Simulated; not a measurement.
# Y2Si4, HSE06: a self-consistent calculation at fixed positions

Program: an electronic-structure code (development build), plane waves with its own PAW datasets. The cell is a known structure type with other elements put in, at an estimated volume. It was generated, and needn't be a real material.

## Input

Lengths are in Å, energies in eV and positions fractional. Keys for the starting density, mixing and convergence are left out.

```yaml
crystal:
  lattice:
    - [0.0, 4.230455, 0.0]
    - [4.230455, 0.0, 0.0]
    - [2.115228, 2.115228, -6.708378]
  atoms:
    - { symbol: "Y", position: [0.0, 0.0, 0.0] }
    - { symbol: "Y", position: [0.75, 0.25, 0.5] }
    - { symbol: Si, position: [0.414, 0.414, 0.172] }
    - { symbol: Si, position: [0.164, 0.664, 0.672] }
    - { symbol: Si, position: [0.336, 0.836, 0.328] }
    - { symbol: Si, position: [0.586, 0.586, 0.828] }
kpoints:
  mp_grid: { grid: [3, 3, 2], shift: [0, 0, 0] }
magnetization:
  spin_polarized: false
scf:
  occupations: { method: fermi_dirac }
hamiltonian:
  pseudopotentials: { kind: paw }
  xc: hse06
basis:
  ecutwfc: 420
```

## Result

The hybrid ran on the mesh above. Its free energy and density were then corrected to a 5×5×3 mesh, by adding the change that a PBE run showed between the two meshes.

- Free energy: -10250.6027 eV per cell, -1708.4338 eV per atom (its zero depends on the PAW datasets)
- Valence electrons: 38
- k-points at the start of the run: 8
- Spin: not polarised

Electrons near each atom are the smooth valence density's integral over a sphere (radii in Å: Y 1.40, Si 1.40). The spheres may overlap, only waves up to 11 Å⁻¹ are summed, and the values aren't ionic charges.

| Atom | Electrons |
|---|---|
| Y 1 | 8.83 |
| Y 2 | 8.83 |
| Si 3 | 3.60 |
| Si 4 | 3.60 |
| Si 5 | 3.60 |
| Si 6 | 3.60 |

Long-wave Fourier components of the smooth valence density, as its integral over the cell times exp(-iG·r), in electrons:

| h k l | d, Å | Re | Im |
|---|---|---|---|
| 0 1 0 | 4.035 | 3.52 | -3.52 |
| 0 1 1 | 4.035 | 3.52 | 3.52 |
| 1 0 0 | 4.035 | 3.52 | 3.52 |
| 1 0 1 | 4.035 | 3.52 | -3.52 |
| 0 0 2 | 3.354 | 8.46 | 0.00 |
| 0 1 2 | 3.073 | 5.42 | -5.42 |
| 0 1 -1 | 3.073 | 5.42 | 5.42 |
| 1 0 2 | 3.073 | 5.42 | 5.42 |
| 1 0 -1 | 3.073 | 5.42 | -5.42 |
| 1 1 0 | 2.732 | 10.7 | 0.00 |
| 1 -1 1 | 2.732 | 10.7 | 0.00 |
| 1 -1 -1 | 2.732 | 10.7 | 0.00 |
| 1 1 2 | 2.732 | 10.7 | 0.00 |
| 0 1 -2 | 2.266 | 4.01 | -4.01 |

This state isn't known to be the ground state.
